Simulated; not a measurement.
# LuNa3F8, r2SCAN with spin-orbit coupling: a self-consistent calculation at fixed positions

Program: an electronic-structure code (development build), plane waves with its own PAW datasets. The cell is a known structure type with other elements put in, at an estimated volume. It was generated, and needn't be a real material.

## Input

Lengths are in Å, energies in eV and positions fractional. Keys for the starting density, mixing and convergence are left out.

```yaml
crystal:
  lattice:
    - [0.0, 5.486631, 0.0]
    - [5.486631, 0.0, 0.0]
    - [2.743316, 2.743316, -5.478641]
  atoms:
    - { symbol: Lu, position: [0.0, 0.0, 0.0] }
    - { symbol: Na, position: [0.75, 0.25, 0.5] }
    - { symbol: Na, position: [0.25, 0.75, 0.5] }
    - { symbol: F, position: [0.3489, 0.3489, 0.7748] }
    - { symbol: F, position: [0.3489, 0.8763, 0.7748] }
    - { symbol: F, position: [0.8763, 0.8763, 0.7748] }
    - { symbol: F, position: [0.8763, 0.3489, 0.7748] }
    - { symbol: F, position: [0.6511, 0.1237, 0.2252] }
    - { symbol: F, position: [0.6511, 0.6511, 0.2252] }
    - { symbol: F, position: [0.1237, 0.6511, 0.2252] }
    - { symbol: F, position: [0.1237, 0.1237, 0.2252] }
    - { symbol: Na, position: [0.5, 0.5, 0.0] }
kpoints:
  mp_grid: { grid: [4, 4, 4], shift: [0.0, 0.0, 0.5] }
magnetization:
  noncollinear: true
  spin_orbit: true
scf:
  occupations: { method: fermi_dirac }
hamiltonian:
  pseudopotentials: { kind: paw_fr }
  xc: r2scan
basis:
  ecutwfc: 500
```

## Result

- Free energy: -25673.4813 eV per cell, -2139.4568 eV per atom (its zero depends on the PAW datasets)
- Energy extrapolated to zero smearing: -25673.2574 eV per cell
- Valence electrons: 108
- k-points at the start of the run: 11
- Spin: spinor wavefunctions, with every site's spin moment under 0.01 μB

Electrons near each atom are the smooth valence density's integral over a sphere (radii in Å: Lu 1.40, Na 1.40, F 0.96). The spheres may overlap, only waves up to 11 Å⁻¹ are summed, and the values aren't ionic charges.

| Atom | Electrons |
|---|---|
| Lu 1 | 22.94 |
| Na 2 | 8.26 |
| Na 3 | 8.26 |
| F 4 | 6.66 |
| F 5 | 6.66 |
| F 6 | 6.66 |
| F 7 | 6.66 |
| F 8 | 6.66 |
| F 9 | 6.66 |
| F 10 | 6.66 |
| F 11 | 6.66 |
| Na 12 | 8.34 |

Long-wave Fourier components of the smooth valence density, as its integral over the cell times exp(-iG·r), in electrons:

| h k l | d, Å | Re | Im |
|---|---|---|---|
| 0 0 1 | 5.479 | 21.8 | 0.00 |
| 0 1 0 | 4.906 | 16.5 | 0.00 |
| 0 1 1 | 4.906 | 16.5 | 0.00 |
| 1 0 0 | 4.906 | 16.5 | 0.00 |
| 1 0 1 | 4.906 | 16.5 | 0.00 |
| 1 1 1 | 3.880 | 12.3 | 0.00 |
| 1 -1 0 | 3.880 | 12.3 | 0.00 |
| 1 1 0 | 3.166 | 38.1 | 0.00 |
| 1 1 2 | 3.166 | 38.1 | 0.00 |
| 1 -1 1 | 3.166 | 38.1 | 0.00 |
| 1 -1 -1 | 3.166 | 38.1 | 0.00 |
| 0 1 2 | 3.040 | 8.52 | 0.00 |
| 0 1 -1 | 3.040 | 8.52 | 0.00 |
| 1 0 2 | 3.040 | 8.52 | 0.00 |

A later search on this cell and these settings reached a state 8.7 meV per atom lower, so the state above isn't the ground state.
